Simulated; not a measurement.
# Ir2O6Sr2, PBE +U: a self-consistent calculation at fixed positions

Program: an electronic-structure code (development build), plane waves with its own PAW datasets. The cell is a known structure type with other elements put in, at an estimated volume. It was generated, and needn't be a real material.

## Input

Lengths are in Å, energies in eV and positions fractional. Keys for the starting density, mixing and convergence are left out.

```yaml
crystal:
  lattice:
    - [4.10428119, 0.0, 0.0]
    - [0.0, 4.10428119, 0.0]
    - [0.0, 0.0, 8.20856239]
  atoms:
    - { symbol: Ir, position: [0.0, 0.0, 0.0], spin: 1.0 }
    - { symbol: Ir, position: [0.0, 0.0, 0.5], spin: 1.0 }
    - { symbol: O, position: [0.5, 0.0, 0.0] }
    - { symbol: O, position: [0.5, 0.0, 0.5] }
    - { symbol: O, position: [0.0, 0.5, 0.0] }
    - { symbol: O, position: [0.0, 0.5, 0.5] }
    - { symbol: O, position: [0.0, 0.0, 0.25] }
    - { symbol: O, position: [0.0, 0.0, 0.75] }
    - { symbol: Sr, position: [0.5, 0.5, 0.25] }
    - { symbol: Sr, position: [0.5, 0.5, 0.75] }
kpoints:
  mp_grid: { grid: [5, 5, 3], shift: [0.5, 0.5, 0.0] }
magnetization:
  spin_polarized: true
scf:
  occupations: { method: gaussian, width: 0.0246 }
hamiltonian:
  pseudopotentials: { kind: paw }
  xc: pbe
  hubbard:
    sites: [{ species: Ir, l: d, u_eff: 1.56 }]
    projectors: all-electron-ortho-atomic
basis:
  ecutwfc: 420
```

## Result

- Free energy: -34360.8368 eV per cell, -3436.0837 eV per atom (its zero depends on the PAW datasets)
- Energy extrapolated to zero smearing: -34360.8359 eV per cell
- Valence electrons: 90
- k-points at the start of the run: 38 (the crystal's symmetry wasn't imposed)
- Spin: collinear
- Total spin moment of the cell: about 2.4 μB

Electrons near each atom are the smooth valence density's integral over a sphere (radii in Å: Ir 1.40, O 0.95, Sr 1.40). The spheres may overlap, only waves up to 11 Å⁻¹ are summed, and the values aren't ionic charges. The spin moments are the program's own, from other spheres that don't overlap.

| Atom | Electrons | Spin moment, μB |
|---|---|---|
| Ir 1 | 16.11 | 0.57 |
| Ir 2 | 16.11 | 0.57 |
| O 3 | 5.65 | 0.14 |
| O 4 | 5.65 | 0.14 |
| O 5 | 5.65 | 0.14 |
| O 6 | 5.65 | 0.14 |
| O 7 | 5.65 | 0.14 |
| O 8 | 5.65 | 0.14 |
| Sr 9 | 7.95 | 0.00 |
| Sr 10 | 7.95 | 0.00 |

Long-wave Fourier components of the smooth valence density, as the integral over the cell of the density times exp(-iG·r), in electrons:

| h k l | d, Å | Re | Im |
|---|---|---|---|
| 0 0 2 | 4.104 | 22.5 | 0.00 |
| 0 1 0 | 4.104 | 22.5 | 0.00 |
| 1 0 0 | 4.104 | 22.5 | 0.00 |
| 0 1 2 | 2.902 | 18.9 | 0.00 |
| 0 1 -2 | 2.902 | 18.9 | 0.00 |
| 1 0 2 | 2.902 | 18.9 | 0.00 |
| 1 0 -2 | 2.902 | 18.9 | 0.00 |
| 1 1 0 | 2.902 | 19.0 | 0.00 |
| 1 -1 0 | 2.902 | 19.0 | 0.00 |
| 1 1 2 | 2.370 | -13.7 | 0.00 |
| 1 1 -2 | 2.370 | -13.7 | 0.00 |
| 1 -1 2 | 2.370 | -13.7 | 0.00 |
| 1 -1 -2 | 2.370 | -13.7 | 0.00 |
| 0 0 4 | 2.052 | 35.3 | 0.00 |

This state isn't known to be the ground state.
